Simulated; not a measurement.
# ScSb, r2SCAN: a self-consistent calculation at fixed positions

Program: an electronic-structure code (development build), plane waves with its own PAW datasets. The cell is strained, with displaced atoms. It was generated, and needn't be a real material.

## Input

Lengths are in Å, energies in eV and positions fractional. Keys for the starting density, mixing and convergence are left out.

```yaml
crystal:
  lattice:
    - [0.010916, 2.766243, 2.834517]
    - [2.82965, -0.049923, 2.895355]
    - [2.814683, 2.812114, -0.034956]
  atoms:
    - { symbol: Sc, position: [0.006759, 0.01277, 0.000779] }
    - { symbol: Sb, position: [0.492778, 0.476275, 0.498828] }
kpoints:
  mp_grid: { grid: [6, 5, 5], shift: [0.0, 0.5, 0.0] }
magnetization:
  spin_polarized: false
scf:
  occupations: { method: fermi_dirac }
  lower_state_search: "off"
hamiltonian:
  pseudopotentials: { kind: paw }
  xc: r2scan
basis:
  ecutwfc: 500
```

## Result

- Free energy: -8641.6974 eV per cell, -4320.8487 eV per atom (its zero depends on the PAW datasets)
- Energy extrapolated to zero smearing: -8641.6920 eV per cell
- Valence electrons: 26
- k-points at the start of the run: 76
- Spin: not polarised

Electrons near each atom are the smooth valence density's integral over a sphere (radii in Å: Sc 1.40, Sb 1.40). The spheres may overlap, only waves up to 11 Å⁻¹ are summed, and the values aren't ionic charges.

| Atom | Electrons |
|---|---|
| Sc 1 | 9.62 |
| Sb 2 | 13.46 |

Long-wave Fourier components of the smooth valence density, as the integral over the cell of the density times exp(-iG·r), in electrons:

| h k l | d, Å | Re | Im |
|---|---|---|---|
| 0 1 0 | 3.324 | -2.80 | -2.01 |
| 0 0 1 | 3.301 | -2.87 | -0.10 |
| 1 1 1 | 3.248 | -2.70 | -2.79 |
| 1 0 0 | 3.231 | -2.82 | -0.72 |
| 1 1 0 | 2.881 | 14.5 | 0.92 |
| 0 1 1 | 2.817 | 14.2 | 0.81 |
| 1 0 1 | 2.813 | 14.3 | 0.17 |
| 0 1 -1 | 2.047 | 10.1 | 0.53 |
| 1 2 1 | 2.023 | 9.59 | 1.17 |
| 1 0 -1 | 2.005 | 9.90 | 0.07 |
| 1 -1 0 | 1.992 | 9.78 | -0.45 |
| 1 1 2 | 1.989 | 9.64 | 0.67 |
| 2 1 1 | 1.980 | 9.53 | 0.72 |
| 1 2 0 | 1.751 | -1.29 | -2.31 |

This state isn't known to be the ground state.
